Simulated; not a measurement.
# ErYb3P4, a composed functional: a self-consistent calculation at fixed positions

Program: an electronic-structure code (development build), plane waves with its own PAW datasets. The cell is a crystal's, with a point defect. It was generated, and needn't be a real material.

## Input

Lengths are in Å, energies in eV and positions fractional. Keys for the starting density, mixing and convergence are left out.

```yaml
crystal:
  lattice:
    - [-2.738896, 5.340544, 2.90223]
    - [2.841137, -2.545011, 5.656177]
    - [2.927723, 2.738068, 0.053235]
  atoms:
    - { symbol: Er, position: [0.284397, 0.388324, 0.823788] }
    - { symbol: Yb, position: [0.259314, 0.872302, 0.380989] }
    - { symbol: Yb, position: [0.759061, 0.12554, 0.625845] }
    - { symbol: Yb, position: [0.749436, 0.638909, 0.123483] }
    - { symbol: P, position: [0.99538, 0.994265, 0.956609] }
    - { symbol: P, position: [0.001697, 0.503061, 0.482552] }
    - { symbol: P, position: [0.502521, 0.747202, 0.697613] }
    - { symbol: P, position: [0.493465, 0.25106, 0.212861] }
kpoints:
  mp_grid: { grid: [3, 3, 5], shift: [0.0, 0.0, 0.5] }
magnetization:
  spin_polarized: false
scf:
  occupations: { method: cold, width: 0.012 }
  lower_state_search: "off"
hamiltonian:
  pseudopotentials: { kind: paw }
  xc: { exchange: slater, correlation: vwn5 }
total_charge: -1
basis:
  ecutwfc: 420
```

## Result

- Free energy: -55449.6885 eV per cell, -6931.2111 eV per atom (its zero depends on the PAW datasets)
- Energy extrapolated to zero smearing: -55449.6887 eV per cell
- Valence electrons: 115
- k-points at the start of the run: 23
- Spin: not polarised

Electrons near each atom are the smooth valence density's integral over a sphere (radii in Å: Er 1.40, Yb 1.40, P 1.39). The spheres may overlap, only waves up to 11 Å⁻¹ are summed, and the values aren't ionic charges.

| Atom | Electrons |
|---|---|
| Er 1 | 20.20 |
| Yb 2 | 22.23 |
| Yb 3 | 22.21 |
| Yb 4 | 22.22 |
| P 5 | 4.67 |
| P 6 | 4.58 |
| P 7 | 4.78 |
| P 8 | 4.68 |

Long-wave Fourier components of the smooth valence density, as its integral over the cell times exp(-iG·r), in electrons:

| h k l | d, Å | Re | Im |
|---|---|---|---|
| 0 1 0 | 6.753 | 1.26 | 4.37 |
| 1 0 0 | 6.396 | -4.32 | 2.41 |
| 1 -1 0 | 4.974 | 1.53 | -0.02 |
| 1 1 0 | 4.372 | 4.65 | 1.85 |
| 0 0 1 | 3.862 | -6.38 | 2.88 |
| 1 0 1 | 3.771 | 0.17 | 5.48 |
| 0 1 1 | 3.493 | 5.01 | 1.88 |
| 0 2 0 | 3.377 | -1.20 | -1.85 |
| 1 1 1 | 3.312 | -58.7 | 5.82 |
| 1 -1 1 | 3.274 | -0.16 | -2.62 |
| 0 1 -1 | 3.228 | -56.9 | 4.69 |
| 2 0 0 | 3.198 | -56.2 | 10.4 |
| 1 -2 0 | 3.159 | -57.2 | 0.12 |
| 2 -1 0 | 3.046 | -6.49 | 2.32 |

This state isn't known to be the ground state.
